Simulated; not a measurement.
# Pr4Cu4Ga12, PBE: a self-consistent calculation at fixed positions

Program: an electronic-structure code (development build), plane waves with its own PAW datasets. The cell is a slab in vacuum. It was generated, and needn't be a real material.

## Input

Lengths are in Å, energies in eV and positions fractional. Keys for the starting density, mixing and convergence are left out.

```yaml
crystal:
  lattice:
    - [6.041999, 0.0, 0.0]
    - [1.477898, 3.942702, 0.0]
    - [0.0, 0.0, 25.902341]
  atoms:
    - { symbol: Pr, position: [0.672847, 0.085575, 0.014305] }
    - { symbol: Pr, position: [0.018441, 0.019216, 0.171892] }
    - { symbol: Pr, position: [0.280256, 0.908616, 0.318051] }
    - { symbol: Pr, position: [0.530991, 0.733488, 0.468319] }
    - { symbol: Cu, position: [0.075836, 0.411032, 0.070389] }
    - { symbol: Cu, position: [0.406305, 0.279018, 0.223323] }
    - { symbol: Cu, position: [0.613333, 0.1529, 0.369529] }
    - { symbol: Cu, position: [0.849014, 0.106381, 0.544653] }
    - { symbol: Ga, position: [0.249999, 0.880397, 0.063839] }
    - { symbol: Ga, position: [0.564379, 0.799767, 0.204934] }
    - { symbol: Ga, position: [0.863482, 0.568379, 0.361207] }
    - { symbol: Ga, position: [0.118765, 0.461556, 0.508159] }
    - { symbol: Ga, position: [0.439954, 0.211162, 0.136692] }
    - { symbol: Ga, position: [0.752691, 0.229033, 0.283729] }
    - { symbol: Ga, position: [0.987861, 0.939029, 0.434669] }
    - { symbol: Ga, position: [0.149536, 0.051924, 0.594412] }
    - { symbol: Ga, position: [0.667712, 0.671773, 0.100384] }
    - { symbol: Ga, position: [0.947337, 0.528916, 0.261412] }
    - { symbol: Ga, position: [0.237098, 0.4505, 0.401337] }
    - { symbol: Ga, position: [0.47418, 0.337363, 0.570641] }
kpoints:
  mp_grid: { grid: [3, 5, 1], shift: [0.5, 0.5, 0.0] }
magnetization:
  spin_polarized: false
scf:
  occupations: { method: fermi_dirac }
  lower_state_search: "off"
hamiltonian:
  pseudopotentials: { kind: paw }
  xc: pbe
basis:
  ecutwfc: 420
```

## Result

- Free energy: -99633.3368 eV per cell, -4981.6668 eV per atom (its zero depends on the PAW datasets)
- Energy extrapolated to zero smearing: -99632.2762 eV per cell
- Valence electrons: 284
- k-points at the start of the run: 8
- Spin: not polarised

Electrons near each atom are the smooth valence density's integral over a sphere (radii in Å: Pr 1.40, Cu 1.40, Ga 1.40). The spheres may overlap, only waves up to 11 Å⁻¹ are summed, and the values aren't ionic charges.

| Atom | Electrons |
|---|---|
| Pr 1 | 10.38 |
| Pr 2 | 10.42 |
| Pr 3 | 10.43 |
| Pr 4 | 10.36 |
| Cu 5 | 18.74 |
| Cu 6 | 19.09 |
| Cu 7 | 18.73 |
| Cu 8 | 18.66 |
| Ga 9 | 12.30 |
| Ga 10 | 12.65 |
| Ga 11 | 12.25 |
| Ga 12 | 11.99 |
| Ga 13 | 12.31 |
| Ga 14 | 12.48 |
| Ga 15 | 12.16 |
| Ga 16 | 11.93 |
| Ga 17 | 12.23 |
| Ga 18 | 12.45 |
| Ga 19 | 12.44 |
| Ga 20 | 11.99 |

Long-wave Fourier components of the smooth valence density, as its integral over the cell times exp(-iG·r), in electrons:

| h k l | d, Å | Re | Im |
|---|---|---|---|
| 0 0 1 | 25.902 | -45.2 | -132 |
| 0 0 2 | 12.951 | 29.2 | -33.1 |
| 0 0 3 | 8.634 | -12.8 | -8.36 |
| 0 0 4 | 6.476 | -5.54 | -46.0 |
| 1 0 0 | 5.658 | -0.40 | 0.68 |
| 1 0 1 | 5.527 | -7.00 | 7.72 |
| 1 0 -1 | 5.527 | -21.0 | -21.4 |
| 1 0 2 | 5.184 | 3.40 | -3.66 |
| 1 0 -2 | 5.184 | 44.7 | -10.5 |
| 0 0 5 | 5.181 | 15.2 | 2.06 |
| 1 0 3 | 4.732 | -3.63 | 2.57 |
| 1 0 -3 | 4.732 | 15.2 | 19.4 |
| 0 0 6 | 4.317 | -41.1 | -47.6 |
| 1 0 4 | 4.261 | 14.3 | -16.2 |

This state isn't known to be the ground state.
